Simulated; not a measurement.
# Yb4AgGe4Ni2, a composed functional: a self-consistent calculation at fixed positions

Program: an electronic-structure code (development build), plane waves with its own PAW datasets. The cell is a slab in vacuum. It was generated, and needn't be a real material.

## Input

Lengths are in Å, energies in eV and positions fractional. Keys for the starting density, mixing and convergence are left out.

```yaml
crystal:
  lattice:
    - [8.001627, 0.0, 0.0]
    - [3.129557, 7.127197, 0.0]
    - [0.0, 0.0, 13.379417]
  atoms:
    - { symbol: Yb, position: [0.805911, 0.305421, 0.078622] }
    - { symbol: Yb, position: [0.155201, 0.417181, 0.18672] }
    - { symbol: Yb, position: [0.659735, 0.715478, 0.206549] }
    - { symbol: Yb, position: [0.305928, 0.001705, 0.056262] }
    - { symbol: Ag, position: [0.986232, 0.856513, 0.132208] }
    - { symbol: Ge, position: [0.385024, 0.610535, 0.116137] }
    - { symbol: Ge, position: [0.576844, 0.116494, 0.146414] }
    - { symbol: Ge, position: [0.09187, 0.093054, 0.240695] }
    - { symbol: Ge, position: [0.865841, 0.635935, 0.021595] }
    - { symbol: Ni, position: [0.431218, 0.339692, 0.017323] }
    - { symbol: Ni, position: [0.529991, 0.391342, 0.24483] }
kpoints:
  mp_grid: { grid: [3, 3, 1], shift: [0.5, 0.0, 0.0] }
magnetization:
  spin_polarized: false
scf:
  occupations: { method: gaussian, width: 0.2062 }
  lower_state_search: "off"
hamiltonian:
  pseudopotentials: { kind: paw }
  xc: { exchange: { pbe: 0.72, rpbe: 0.28 }, correlation: pbesol }
basis:
  ecutwfc: 420
```

## Result

- Free energy: -91750.3595 eV per cell, -8340.9418 eV per atom (its zero depends on the PAW datasets)
- Energy extrapolated to zero smearing: -91750.2119 eV per cell
- Valence electrons: 207
- k-points at the start of the run: 5
- Spin: not polarised

Electrons near each atom are the smooth valence density's integral over a sphere (radii in Å: Yb 1.40, Ag 1.40, Ge 1.40, Ni 1.38). The spheres may overlap, only waves up to 11 Å⁻¹ are summed, and the values aren't ionic charges.

| Atom | Electrons |
|---|---|
| Yb 1 | 22.04 |
| Yb 2 | 22.04 |
| Yb 3 | 22.04 |
| Yb 4 | 22.03 |
| Ag 5 | 18.03 |
| Ge 6 | 12.98 |
| Ge 7 | 12.95 |
| Ge 8 | 12.72 |
| Ge 9 | 12.71 |
| Ni 10 | 17.41 |
| Ni 11 | 17.42 |

Long-wave Fourier components of the smooth valence density, as its integral over the cell times exp(-iG·r), in electrons:

| h k l | d, Å | Re | Im |
|---|---|---|---|
| 0 0 1 | 13.379 | 121 | -132 |
| 1 0 0 | 7.326 | -15.9 | -2.02 |
| 0 1 0 | 7.127 | -18.8 | -19.6 |
| 0 0 2 | 6.690 | -9.66 | -112 |
| 1 1 0 | 6.606 | 1.31 | -0.08 |
| 1 0 1 | 6.426 | -7.54 | 5.48 |
| 1 0 -1 | 6.426 | -8.42 | -10.7 |
| 0 1 1 | 6.290 | -15.1 | 1.48 |
| 0 1 -1 | 6.290 | 2.36 | -24.9 |
| 1 1 1 | 5.923 | -2.12 | -1.09 |
| 1 1 -1 | 5.923 | 0.20 | 5.19 |
| 1 0 2 | 4.940 | -0.88 | -3.39 |
| 1 0 -2 | 4.940 | -0.22 | -4.09 |
| 0 1 2 | 4.878 | 7.29 | -4.71 |

This state isn't known to be the ground state.
